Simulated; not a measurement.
# RuNaO2, a composed functional: a self-consistent calculation at fixed positions

Program: an electronic-structure code (development build), plane waves with its own PAW datasets. The cell is strained, with displaced atoms. It was generated, and needn't be a real material.

## Input

Lengths are in Å, energies in eV and positions fractional. Keys for the starting density, mixing and convergence are left out.

```yaml
crystal:
  lattice:
    - [1.602939, 2.703454, 0.021275]
    - [-1.473709, 2.628843, 0.091841]
    - [-0.171603, -1.658479, 5.314151]
  atoms:
    - { symbol: Ru, position: [0.43354, 0.499159, 0.499586], spin: 2.0 }
    - { symbol: Na, position: [0.007967, 0.999459, 0.998403], spin: 0.0 }
    - { symbol: O, position: [0.173434, 0.166218, 0.704148], spin: 0.0 }
    - { symbol: O, position: [0.81974, 0.744008, 0.294736], spin: 0.0 }
kpoints:
  mp_grid: { grid: [7, 7, 4], shift: [0, 0, 0] }
magnetization:
  spin_polarized: true
scf:
  occupations: { method: cold, width: 0.1444 }
hamiltonian:
  pseudopotentials: { kind: paw }
  xc: { exchange: pbe, correlation: pbe, exx: { coeff: 0.155 } }
basis:
  ecutwfc: 420
```

## Result

- Free energy: -8499.3605 eV per cell, -2124.8401 eV per atom (its zero depends on the PAW datasets)
- Energy extrapolated to zero smearing: -8499.3605 eV per cell
- Valence electrons: 37
- k-points at the start of the run: 99
- Spin: collinear
- Total spin moment of the cell: about 1.0 μB

Electrons near each atom are the smooth valence density's integral over a sphere (radii in Å: Ru 1.40, Na 1.40, O 0.95). The spheres may overlap, only waves up to 11 Å⁻¹ are summed, and the values aren't ionic charges. The spin moments are the program's own, from other spheres that don't overlap.

| Atom | Electrons | Spin moment, μB |
|---|---|---|
| Ru 1 | 15.62 | 0.55 |
| Na 2 | 8.59 | 0.00 |
| O 3 | 5.74 | 0.05 |
| O 4 | 5.78 | 0.08 |

Long-wave Fourier components of the smooth valence density, as the integral over the cell of the density times exp(-iG·r), in electrons:

| h k l | d, Å | Re | Im |
|---|---|---|---|
| 0 0 1 | 5.343 | -8.49 | 0.04 |
| 1 0 0 | 2.673 | 2.14 | -3.72 |
| 0 0 2 | 2.672 | 7.84 | 0.12 |
| 1 1 -1 | 2.607 | -4.50 | -4.72 |
| 0 1 0 | 2.597 | -0.20 | 0.51 |
| 1 0 -1 | 2.591 | 5.90 | 2.87 |
| 1 1 0 | 2.561 | 7.89 | 1.25 |
| 0 1 -1 | 2.432 | 6.45 | -2.13 |
| 0 1 1 | 2.250 | 18.7 | 1.85 |
| 1 0 1 | 2.230 | 17.2 | 2.70 |
| 1 1 -2 | 2.172 | 17.8 | 4.18 |
| 1 1 1 | 2.095 | 4.81 | -1.21 |
| 1 0 -2 | 2.095 | 0.38 | -2.91 |
| 0 1 -2 | 1.962 | 1.40 | 0.42 |

This state isn't known to be the ground state.
